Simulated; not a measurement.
# Rh6Mn4Te, PBE: a self-consistent calculation at fixed positions

Program: an electronic-structure code (development build), plane waves with its own PAW datasets. The system is an isolated atom, molecule or cluster in a periodic box.

## Input

Lengths are in Å, energies in eV and positions fractional. Keys for the starting density, mixing and convergence are left out.

```yaml
crystal:
  lattice:
    - [17.91484, 0.0, 0.0]
    - [0.0, 17.91484, 0.0]
    - [0.0, 0.0, 17.91484]
  atoms:
    - { symbol: Rh, position: [0.5, 0.5, 0.330099902] }
    - { symbol: Rh, position: [0.5, 0.330099902, 0.5] }
    - { symbol: Mn, position: [0.584950049, 0.415049951, 0.415049951] }
    - { symbol: Rh, position: [0.669900098, 0.5, 0.5] }
    - { symbol: Rh, position: [0.330099902, 0.5, 0.5] }
    - { symbol: Mn, position: [0.415049951, 0.584950049, 0.415049951] }
    - { symbol: Rh, position: [0.5, 0.669900098, 0.5] }
    - { symbol: Mn, position: [0.415049951, 0.415049951, 0.584950049] }
    - { symbol: Rh, position: [0.5, 0.5, 0.669900098] }
    - { symbol: Mn, position: [0.584950049, 0.584950049, 0.584950049] }
    - { symbol: Te, position: [0.5, 0.5, 0.5] }
kpoints:
  mp_grid: { grid: [1, 1, 1], shift: [0.0, 0.0, 0.0] }
magnetization:
  spin_polarized: false
scf:
  occupations: { method: fermi_dirac }
  lower_state_search: "off"
hamiltonian:
  pseudopotentials: { kind: paw }
  xc: pbe
basis:
  ecutwfc: 420
```

## Result

- Free energy: -60960.3643 eV per cell, -5541.8513 eV per atom (its zero depends on the PAW datasets)
- Energy extrapolated to zero smearing: -60959.5670 eV per cell
- Valence electrons: 178
- k-points at the start of the run: 1
- Spin: not polarised

Electrons near each atom are the smooth valence density's integral over a sphere (radii in Å: Rh 1.40, Mn 1.40, Te 1.40). The spheres may overlap, only waves up to 11 Å⁻¹ are summed, and the values aren't ionic charges.

| Atom | Electrons |
|---|---|
| Rh 1 | 15.86 |
| Rh 2 | 15.86 |
| Mn 3 | 14.12 |
| Rh 4 | 15.86 |
| Rh 5 | 15.86 |
| Mn 6 | 14.12 |
| Rh 7 | 15.86 |
| Mn 8 | 14.12 |
| Rh 9 | 15.86 |
| Mn 10 | 14.12 |
| Te 11 | 14.06 |

Long-wave Fourier components of the smooth valence density, as its integral over the cell times exp(-iG·r), in electrons:

| h k l | d, Å | Re | Im |
|---|---|---|---|
| 0 0 1 | 17.915 | -150 | 0.00 |
| 0 1 0 | 17.915 | -150 | 0.00 |
| 1 0 0 | 17.915 | -150 | 0.00 |
| 0 1 1 | 12.668 | 124 | 0.00 |
| 0 1 -1 | 12.668 | 124 | 0.00 |
| 1 0 1 | 12.668 | 124 | 0.00 |
| 1 0 -1 | 12.668 | 124 | 0.00 |
| 1 1 0 | 12.668 | 124 | 0.00 |
| 1 -1 0 | 12.668 | 124 | 0.00 |
| 1 1 1 | 10.343 | -99.3 | -7.38 |
| 1 1 -1 | 10.343 | -99.3 | 7.38 |
| 1 -1 1 | 10.343 | -99.3 | 7.38 |
| 1 -1 -1 | 10.343 | -99.3 | -7.38 |
| 0 0 2 | 8.957 | 89.6 | 0.00 |

This state isn't known to be the ground state.
